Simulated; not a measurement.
# O5Pb2TeMg, PBE0: a self-consistent calculation at fixed positions

Program: an electronic-structure code (development build), plane waves with its own PAW datasets. The cell is a crystal's, with a point defect. It was generated, and needn't be a real material.

## Input

Lengths are in Å, energies in eV and positions fractional. Keys for the starting density, mixing and convergence are left out.

```yaml
crystal:
  lattice:
    - [-0.00449, 3.870196, 3.811941]
    - [4.045295, -0.186006, 3.993457]
    - [3.927324, 3.933741, -0.068034]
  atoms:
    - { symbol: O, position: [0.742899, 0.285016, 0.229961] }
    - { symbol: O, position: [0.290302, 0.734959, 0.75084] }
    - { symbol: O, position: [0.771956, 0.253338, 0.735203] }
    - { symbol: O, position: [0.248661, 0.263187, 0.744508] }
    - { symbol: O, position: [0.723474, 0.743172, 0.249179] }
    - { symbol: Pb, position: [0.261968, 0.240952, 0.266403] }
    - { symbol: Pb, position: [0.755769, 0.746078, 0.719776] }
    - { symbol: Te, position: [0.506797, 0.494694, 0.506072] }
    - { symbol: Mg, position: [0.001924, 0.00546, 0.99092] }
kpoints:
  mp_grid: { grid: [3, 2, 3], shift: [0, 0, 0] }
magnetization:
  spin_polarized: false
scf:
  occupations: { method: fermi_dirac }
hamiltonian:
  pseudopotentials: { kind: paw }
  xc: pbe0
total_charge: 2
basis:
  ecutwfc: 420
```

## Result

The hybrid ran on the mesh above. Its free energy and density were then corrected to a 4×4×4 mesh, by adding the change that a PBE run showed between the two meshes.

- Free energy: -35576.8973 eV per cell, -3952.9886 eV per atom (its zero depends on the PAW datasets)
- Valence electrons: 82
- k-points at the start of the run: 10
- Spin: not polarised

Electrons near each atom are the smooth valence density's integral over a sphere (radii in Å: O 0.95, Pb 1.40, Te 1.40, Mg 1.40). The spheres may overlap, only waves up to 11 Å⁻¹ are summed, and the values aren't ionic charges.

| Atom | Electrons |
|---|---|
| O 1 | 5.66 |
| O 2 | 5.68 |
| O 3 | 5.70 |
| O 4 | 5.68 |
| O 5 | 5.72 |
| Pb 6 | 11.64 |
| Pb 7 | 11.63 |
| Te 8 | 14.93 |
| Mg 9 | 9.49 |

Long-wave Fourier components of the smooth valence density, as its integral over the cell times exp(-iG·r), in electrons:

| h k l | d, Å | Re | Im |
|---|---|---|---|
| 0 1 0 | 4.774 | -6.03 | -6.28 |
| 0 0 1 | 4.591 | -6.67 | 6.45 |
| 1 0 0 | 4.491 | -5.70 | 6.09 |
| 1 1 1 | 4.486 | -1.07 | 6.17 |
| 1 0 1 | 3.988 | 15.7 | 0.67 |
| 0 1 1 | 3.986 | 5.40 | -1.04 |
| 1 1 0 | 3.930 | 5.13 | -3.37 |
| 0 1 -1 | 2.890 | 25.2 | -0.34 |
| 1 -1 0 | 2.861 | 25.8 | -0.04 |
| 1 2 1 | 2.837 | 16.7 | 1.16 |
| 1 1 2 | 2.779 | 24.1 | 1.97 |
| 1 0 -1 | 2.761 | 16.0 | -2.11 |
| 2 1 1 | 2.716 | 24.2 | -3.41 |
| 1 -1 1 | 2.471 | -6.22 | -2.52 |

This state isn't known to be the ground state.
